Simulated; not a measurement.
# LaCo2As2, PBE with spin-orbit coupling: a self-consistent calculation at fixed positions

Program: an electronic-structure code (development build), plane waves with its own PAW datasets. The cell is a known structure type with other elements put in, at an estimated volume. It was generated, and needn't be a real material.

## Input

Lengths are in Å, energies in eV and positions fractional. Keys for the starting density, mixing and convergence are left out.

```yaml
crystal:
  lattice:
    - [0.0, 3.954343, 0.0]
    - [3.954343, 0.0, 0.0]
    - [1.977171, 1.977171, -5.793127]
  atoms:
    - { symbol: La, position: [0.0, 0.0, 0.0] }
    - { symbol: Co, position: [0.75, 0.25, 0.5] }
    - { symbol: Co, position: [0.25, 0.75, 0.5] }
    - { symbol: As, position: [0.36109, 0.36109, 0.27782] }
    - { symbol: As, position: [0.63891, 0.63891, 0.72218] }
kpoints:
  mp_grid: { grid: [5, 5, 3], shift: [0.0, 0.0, 0.5] }
magnetization:
  noncollinear: true
  spin_orbit: true
scf:
  occupations: { method: fermi_dirac }
hamiltonian:
  pseudopotentials: { kind: paw_fr }
  xc: pbe
basis:
  ecutwfc: 420
```

## Result

- Free energy: -26224.4078 eV per cell, -5244.8816 eV per atom (its zero depends on the PAW datasets)
- Energy extrapolated to zero smearing: -26224.3036 eV per cell
- Valence electrons: 75
- k-points at the start of the run: 24
- Spin: spinor wavefunctions, with every site's spin moment under 0.01 μB

Electrons near each atom are the smooth valence density's integral over a sphere (radii in Å: La 1.40, Co 1.39, As 1.40). The spheres may overlap, only waves up to 11 Å⁻¹ are summed, and the values aren't ionic charges.

| Atom | Electrons |
|---|---|
| La 1 | 8.20 |
| Co 2 | 16.89 |
| Co 3 | 16.89 |
| As 4 | 14.37 |
| As 5 | 14.37 |

Long-wave Fourier components of the smooth valence density, as its integral over the cell times exp(-iG·r), in electrons:

| h k l | d, Å | Re | Im |
|---|---|---|---|
| 0 0 1 | 5.793 | -27.7 | 0.00 |
| 0 1 0 | 3.742 | -9.17 | 0.00 |
| 0 1 1 | 3.742 | -9.17 | 0.00 |
| 1 0 0 | 3.742 | -9.17 | 0.00 |
| 1 0 1 | 3.742 | -9.17 | 0.00 |
| 0 0 2 | 2.897 | 9.94 | 0.00 |
| 1 1 1 | 2.796 | -1.68 | 0.00 |
| 1 -1 0 | 2.796 | -1.68 | 0.00 |
| 0 1 2 | 2.763 | 19.8 | 0.00 |
| 0 1 -1 | 2.763 | 19.8 | 0.00 |
| 1 0 2 | 2.763 | 19.8 | 0.00 |
| 1 0 -1 | 2.763 | 19.8 | 0.00 |
| 1 1 0 | 2.518 | 22.5 | 0.00 |
| 1 -1 1 | 2.518 | 22.5 | 0.00 |

A later search on this cell and these settings reached a state 8.5 meV per atom lower, so the state above isn't the ground state.
